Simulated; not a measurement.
# Ce2Sn2Au2, LDA: a self-consistent calculation at fixed positions

Program: an electronic-structure code (development build), plane waves with its own PAW datasets. The cell is strained, with displaced atoms. It was generated, and needn't be a real material.

## Input

Lengths are in Å, energies in eV and positions fractional. Keys for the starting density, mixing and convergence are left out.

```yaml
crystal:
  lattice:
    - [2.35179, 4.07221, 0.003516]
    - [-2.355606, 4.074414, 0.001772]
    - [0.002847, 0.004984, 7.667129]
  atoms:
    - { symbol: Ce, position: [0.008624, 0.993863, 0.034879], spin: 1.0 }
    - { symbol: Ce, position: [0.976991, 0.029666, 0.506696], spin: 1.0 }
    - { symbol: Sn, position: [0.633875, 0.689845, 0.798617], spin: 0.0 }
    - { symbol: Sn, position: [0.335713, 0.338448, 0.311136], spin: 0.0 }
    - { symbol: Au, position: [0.672928, 0.659107, 0.234112], spin: 0.0 }
    - { symbol: Au, position: [0.320288, 0.35067, 0.723851], spin: 0.0 }
kpoints:
  mp_grid: { grid: [5, 5, 3], shift: [0.0, 0.0, 0.5] }
magnetization:
  spin_polarized: true
scf:
  occupations: { method: fermi_dirac }
  lower_state_search: "off"
hamiltonian:
  pseudopotentials: { kind: paw }
  xc: lda
basis:
  ecutwfc: 420
```

## Result

- Free energy: -50288.3409 eV per cell, -8381.3902 eV per atom (its zero depends on the PAW datasets)
- Energy extrapolated to zero smearing: -50288.1034 eV per cell
- Valence electrons: 90
- k-points at the start of the run: 38
- Spin: collinear
- Total spin moment of the cell: about 1.8 μB

Electrons near each atom are the smooth valence density's integral over a sphere (radii in Å: Ce 1.40, Sn 1.40, Au 1.40). The spheres may overlap, only waves up to 11 Å⁻¹ are summed, and the values aren't ionic charges. The spin moments are the program's own, from other spheres that don't overlap.

| Atom | Electrons | Spin moment, μB |
|---|---|---|
| Ce 1 | 9.33 | 0.87 |
| Ce 2 | 9.35 | 0.81 |
| Sn 3 | 12.41 | -0.01 |
| Sn 4 | 12.49 | 0.00 |
| Au 5 | 17.96 | 0.00 |
| Au 6 | 17.92 | 0.00 |

Long-wave Fourier components of the smooth valence density, as the integral over the cell of the density times exp(-iG·r), in electrons:

| h k l | d, Å | Re | Im |
|---|---|---|---|
| 0 0 1 | 7.667 | -2.30 | -1.58 |
| 0 1 0 | 4.077 | -11.9 | 0.30 |
| 1 0 0 | 4.074 | -11.3 | -0.81 |
| 1 1 0 | 4.073 | -9.56 | -0.33 |
| 0 0 2 | 3.834 | -29.8 | 1.90 |
| 0 1 1 | 3.600 | 7.66 | 9.53 |
| 0 1 -1 | 3.600 | -4.97 | 10.3 |
| 1 0 1 | 3.600 | 9.74 | 5.14 |
| 1 1 1 | 3.599 | -6.97 | -9.46 |
| 1 0 -1 | 3.596 | -9.45 | 9.17 |
| 1 1 -1 | 3.595 | 8.16 | -7.85 |
| 1 0 2 | 2.794 | 23.9 | -4.91 |
| 1 1 2 | 2.793 | 23.5 | -3.01 |
| 0 1 2 | 2.793 | 24.1 | -5.61 |

This state isn't known to be the ground state. An open f shell has many self-consistent states, and a run often ends in a higher one.
